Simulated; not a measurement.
# TmMnCo2, a composed functional: a self-consistent calculation at fixed positions

Program: an electronic-structure code (development build), plane waves with its own PAW datasets. The cell is a known structure type with other elements put in, then strained and with its atoms displaced. It was generated, and needn't be a real material.

## Input

Lengths are in Å, energies in eV and positions fractional. Keys for the starting density, mixing and convergence are left out.

```yaml
crystal:
  lattice:
    - [-0.007972, 3.019691, 3.013746]
    - [3.022163, 0.00318, 3.002594]
    - [3.024641, 3.011016, 0.000703]
  atoms:
    - { symbol: Tm, position: [0.49337, 0.486599, 0.506072] }
    - { symbol: Mn, position: [0.998143, 0.987055, 0.008824] }
    - { symbol: Co, position: [0.254653, 0.24404, 0.254689] }
    - { symbol: Co, position: [0.760012, 0.753988, 0.743813] }
kpoints:
  mp_grid: { grid: [5, 5, 5], shift: [0.5, 0.5, 0.5] }
magnetization:
  spin_polarized: false
scf:
  occupations: { method: cold, width: 0.0342 }
  lower_state_search: standard
hamiltonian:
  pseudopotentials: { kind: paw }
  xc: { exchange: r2scan, correlation: pbe }
basis:
  ecutwfc: 500
```

## Result

- Free energy: -27081.4598 eV per cell, -6770.3650 eV per atom (its zero depends on the PAW datasets)
- Energy extrapolated to zero smearing: -27081.4600 eV per cell
- Valence electrons: 72
- k-points at the start of the run: 63
- Spin: not polarised

Electrons near each atom are the smooth valence density's integral over a sphere (radii in Å: Tm 1.40, Mn 1.40, Co 1.39). The spheres may overlap, only waves up to 11 Å⁻¹ are summed, and the values aren't ionic charges.

| Atom | Electrons |
|---|---|
| Tm 1 | 21.41 |
| Mn 2 | 14.62 |
| Co 3 | 16.85 |
| Co 4 | 16.85 |

Long-wave Fourier components of the smooth valence density, as its integral over the cell times exp(-iG·r), in electrons:

| h k l | d, Å | Re | Im |
|---|---|---|---|
| 1 0 0 | 3.494 | -5.31 | -0.60 |
| 1 1 1 | 3.481 | -6.09 | -1.06 |
| 0 0 1 | 3.480 | -6.71 | 0.02 |
| 0 1 0 | 3.476 | -4.89 | -0.51 |
| 0 1 1 | 3.027 | 0.89 | 0.73 |
| 1 0 1 | 3.014 | 0.91 | 0.65 |
| 1 1 0 | 3.008 | 0.77 | 3.98 |
| 1 -1 0 | 2.138 | 40.4 | -2.13 |
| 1 0 -1 | 2.137 | 40.3 | 0.49 |
| 1 1 2 | 2.134 | 40.3 | -0.15 |
| 2 1 1 | 2.133 | 40.2 | 0.33 |
| 1 2 1 | 2.130 | 40.0 | 2.45 |
| 0 1 -1 | 2.125 | 40.0 | 2.60 |
| 1 -1 -1 | 1.827 | -4.13 | -0.01 |

This state isn't known to be the ground state.
